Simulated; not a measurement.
# Ag2F8W2, r2SCAN: a self-consistent calculation at fixed positions

Program: an electronic-structure code (development build), plane waves with its own PAW datasets. The cell is a known structure type with other elements put in, at an estimated volume. It was generated, and needn't be a real material.

## Input

Lengths are in Å, energies in eV and positions fractional. Keys for the starting density, mixing and convergence are left out.

```yaml
crystal:
  lattice:
    - [0.0, 5.719532, 0.0]
    - [5.719532, 0.0, 0.0]
    - [2.859766, 2.859766, -5.34158]
  atoms:
    - { symbol: Ag, position: [0.25, 0.25, 0.5] }
    - { symbol: Ag, position: [0.75, 0.75, 0.5] }
    - { symbol: F, position: [0.5478, 0.0478, 0.2392] }
    - { symbol: F, position: [0.0478, 0.213, 0.2392] }
    - { symbol: F, position: [0.213, 0.713, 0.2392] }
    - { symbol: F, position: [0.713, 0.5478, 0.2392] }
    - { symbol: F, position: [0.9522, 0.787, 0.7608] }
    - { symbol: F, position: [0.4522, 0.9522, 0.7608] }
    - { symbol: F, position: [0.287, 0.4522, 0.7608] }
    - { symbol: F, position: [0.787, 0.287, 0.7608] }
    - { symbol: W, position: [0.5, 0.0, 0.0] }
    - { symbol: W, position: [0.0, 0.5, 0.0] }
kpoints:
  mp_grid: { grid: [4, 4, 4], shift: [0.0, 0.0, 0.5] }
magnetization:
  spin_polarized: false
scf:
  occupations: { method: fermi_dirac }
  lower_state_search: "off"
hamiltonian:
  pseudopotentials: { kind: paw }
  xc: r2scan
basis:
  ecutwfc: 500
```

## Result

- Free energy: -42475.5500 eV per cell, -3539.6292 eV per atom (its zero depends on the PAW datasets)
- Energy extrapolated to zero smearing: -42475.3521 eV per cell
- Valence electrons: 122
- k-points at the start of the run: 11
- Spin: not polarised

Electrons near each atom are the smooth valence density's integral over a sphere (radii in Å: Ag 1.40, F 0.96, W 1.40). The spheres may overlap, only waves up to 11 Å⁻¹ are summed, and the values aren't ionic charges.

| Atom | Electrons |
|---|---|
| Ag 1 | 17.77 |
| Ag 2 | 17.77 |
| F 3 | 6.79 |
| F 4 | 6.79 |
| F 5 | 6.79 |
| F 6 | 6.79 |
| F 7 | 6.79 |
| F 8 | 6.79 |
| F 9 | 6.79 |
| F 10 | 6.79 |
| W 11 | 13.24 |
| W 12 | 13.24 |

Long-wave Fourier components of the smooth valence density, as its integral over the cell times exp(-iG·r), in electrons:

| h k l | d, Å | Re | Im |
|---|---|---|---|
| 0 0 1 | 5.342 | -7.26 | 0.00 |
| 1 1 1 | 4.044 | -0.71 | 0.00 |
| 1 -1 0 | 4.044 | -0.71 | 0.00 |
| 1 1 0 | 3.224 | -42.9 | 0.00 |
| 1 1 2 | 3.224 | -42.9 | 0.00 |
| 1 -1 1 | 3.224 | -42.9 | 0.00 |
| 1 -1 -1 | 3.224 | -42.9 | 0.00 |
| 0 2 1 | 2.860 | 16.5 | 0.00 |
| 2 0 1 | 2.860 | 16.5 | 0.00 |
| 0 0 2 | 2.671 | -3.91 | 0.00 |
| 0 2 0 | 2.521 | -12.0 | 0.00 |
| 0 2 2 | 2.521 | -12.0 | 0.00 |
| 2 0 0 | 2.521 | -12.0 | 0.00 |
| 2 0 2 | 2.521 | -12.0 | 0.00 |

This state isn't known to be the ground state.
